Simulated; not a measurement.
# AuBrCu3S3, r2SCAN: a self-consistent calculation at fixed positions

Program: an electronic-structure code (development build), plane waves with its own PAW datasets. The cell is a known structure type with other elements put in, at an estimated volume. It was generated, and needn't be a real material.

## Input

Lengths are in Å, energies in eV and positions fractional. Keys for the starting density, mixing and convergence are left out.

```yaml
crystal:
  lattice:
    - [3.6599923, 2.11309788, 3.44819652]
    - [-3.6599923, 2.11309788, 3.44819652]
    - [0.0, -4.22619475, 3.44819652]
  atoms:
    - { symbol: Au, position: [0.25, 0.25, 0.25] }
    - { symbol: Br, position: [0.5691, 0.5691, 0.5691] }
    - { symbol: Cu, position: [0.7684, 0.1991, 0.7684] }
    - { symbol: Cu, position: [0.7684, 0.7684, 0.1991] }
    - { symbol: Cu, position: [0.1991, 0.7684, 0.7684] }
    - { symbol: S, position: [0.9734, 0.4641, 0.9734] }
    - { symbol: S, position: [0.9734, 0.9734, 0.4641] }
    - { symbol: S, position: [0.4641, 0.9734, 0.9734] }
kpoints:
  mp_grid: { grid: [4, 4, 4], shift: [0.0, 0.0, 0.0] }
magnetization:
  spin_polarized: false
scf:
  occupations: { method: gaussian, width: 0.0481 }
  lower_state_search: "off"
hamiltonian:
  pseudopotentials: { kind: paw }
  xc: r2scan
basis:
  ecutwfc: 500
```

## Result

- Free energy: -38567.9220 eV per cell, -4820.9903 eV per atom (its zero depends on the PAW datasets)
- Energy extrapolated to zero smearing: -38567.9180 eV per cell
- Valence electrons: 101
- k-points at the start of the run: 13
- Spin: not polarised

Electrons near each atom are the smooth valence density's integral over a sphere (radii in Å: Au 1.40, Br 1.40, Cu 1.40, S 1.32). The spheres may overlap, only waves up to 11 Å⁻¹ are summed, and the values aren't ionic charges.

| Atom | Electrons |
|---|---|
| Au 1 | 17.89 |
| Br 2 | 6.24 |
| Cu 3 | 18.62 |
| Cu 4 | 18.62 |
| Cu 5 | 18.62 |
| S 6 | 5.39 |
| S 7 | 5.39 |
| S 8 | 5.39 |

Long-wave Fourier components of the smooth valence density, as its integral over the cell times exp(-iG·r), in electrons:

| h k l | d, Å | Re | Im |
|---|---|---|---|
| 0 0 1 | 5.405 | 9.24 | 4.55 |
| 0 1 0 | 5.405 | 9.24 | 4.55 |
| 1 0 0 | 5.405 | 9.24 | 4.55 |
| 0 1 1 | 4.008 | 1.03 | 5.38 |
| 1 0 1 | 4.008 | 1.03 | 5.38 |
| 1 1 0 | 4.008 | 1.03 | 5.38 |
| 1 -1 0 | 3.660 | 1.13 | 0.00 |
| 0 1 -1 | 3.660 | 1.13 | 0.00 |
| 1 0 -1 | 3.660 | 1.13 | 0.00 |
| 1 1 1 | 3.448 | -13.3 | 57.3 |
| 1 -1 1 | 3.031 | -8.80 | -52.2 |
| 1 -1 -1 | 3.031 | -8.80 | 52.2 |
| 1 1 -1 | 3.031 | -8.80 | -52.2 |
| 0 0 2 | 2.703 | -41.3 | -1.45 |

This state isn't known to be the ground state.
